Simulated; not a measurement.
# As2Mn2Ca, a composed functional: a self-consistent calculation at fixed positions

Program: an electronic-structure code (development build), plane waves with its own PAW datasets. The cell is a known structure type with other elements put in, at an estimated volume. It was generated, and needn't be a real material.

## Input

Lengths are in Å, energies in eV and positions fractional. Keys for the starting density, mixing and convergence are left out.

```yaml
crystal:
  lattice:
    - [0.0, 4.022291, 0.0]
    - [4.022291, 0.0, 0.0]
    - [2.011145, 2.011145, -5.209154]
  atoms:
    - { symbol: As, position: [0.3643, 0.3643, 0.2714] }
    - { symbol: As, position: [0.6357, 0.6357, 0.7286] }
    - { symbol: Mn, position: [0.75, 0.25, 0.5] }
    - { symbol: Mn, position: [0.25, 0.75, 0.5] }
    - { symbol: Ca, position: [0.0, 0.0, 0.0] }
kpoints:
  mp_grid: { grid: [5, 5, 4], shift: [0.5, 0.5, 0.0] }
magnetization:
  spin_polarized: false
scf:
  occupations: { method: gaussian, width: 0.084 }
  lower_state_search: "off"
hamiltonian:
  pseudopotentials: { kind: paw }
  xc:
    exchange: { pbe: { weight: 1.0, kappa: 1.261, mu: 0.1237 } }
    correlation: pbe
basis:
  ecutwfc: 420
```

## Result

- Free energy: -19142.1670 eV per cell, -3828.4334 eV per atom (its zero depends on the PAW datasets)
- Energy extrapolated to zero smearing: -19142.1556 eV per cell
- Valence electrons: 70
- k-points at the start of the run: 33
- Spin: not polarised

Electrons near each atom are the smooth valence density's integral over a sphere (radii in Å: As 1.40, Mn 1.40, Ca 1.40). The spheres may overlap, only waves up to 11 Å⁻¹ are summed, and the values aren't ionic charges.

| Atom | Electrons |
|---|---|
| As 1 | 14.51 |
| As 2 | 14.51 |
| Mn 3 | 14.96 |
| Mn 4 | 14.96 |
| Ca 5 | 8.49 |

Long-wave Fourier components of the smooth valence density, as the integral over the cell of the density times exp(-iG·r), in electrons:

| h k l | d, Å | Re | Im |
|---|---|---|---|
| 0 0 1 | 5.209 | -21.9 | 0.00 |
| 0 1 0 | 3.752 | -8.36 | 0.00 |
| 0 1 1 | 3.752 | -8.36 | 0.00 |
| 1 0 0 | 3.752 | -8.36 | 0.00 |
| 1 0 1 | 3.752 | -8.36 | 0.00 |
| 1 1 1 | 2.844 | 4.57 | 0.00 |
| 1 -1 0 | 2.844 | 4.57 | 0.00 |
| 0 1 2 | 2.629 | 20.2 | 0.00 |
| 0 1 -1 | 2.629 | 20.2 | 0.00 |
| 1 0 2 | 2.629 | 20.2 | 0.00 |
| 1 0 -1 | 2.629 | 20.2 | 0.00 |
| 0 0 2 | 2.605 | 6.21 | 0.00 |
| 1 1 0 | 2.496 | 20.6 | 0.00 |
| 1 1 2 | 2.496 | 20.6 | 0.00 |

This state isn't known to be the ground state. Spin polarisation was switched off, and a magnetic state may lie much lower.
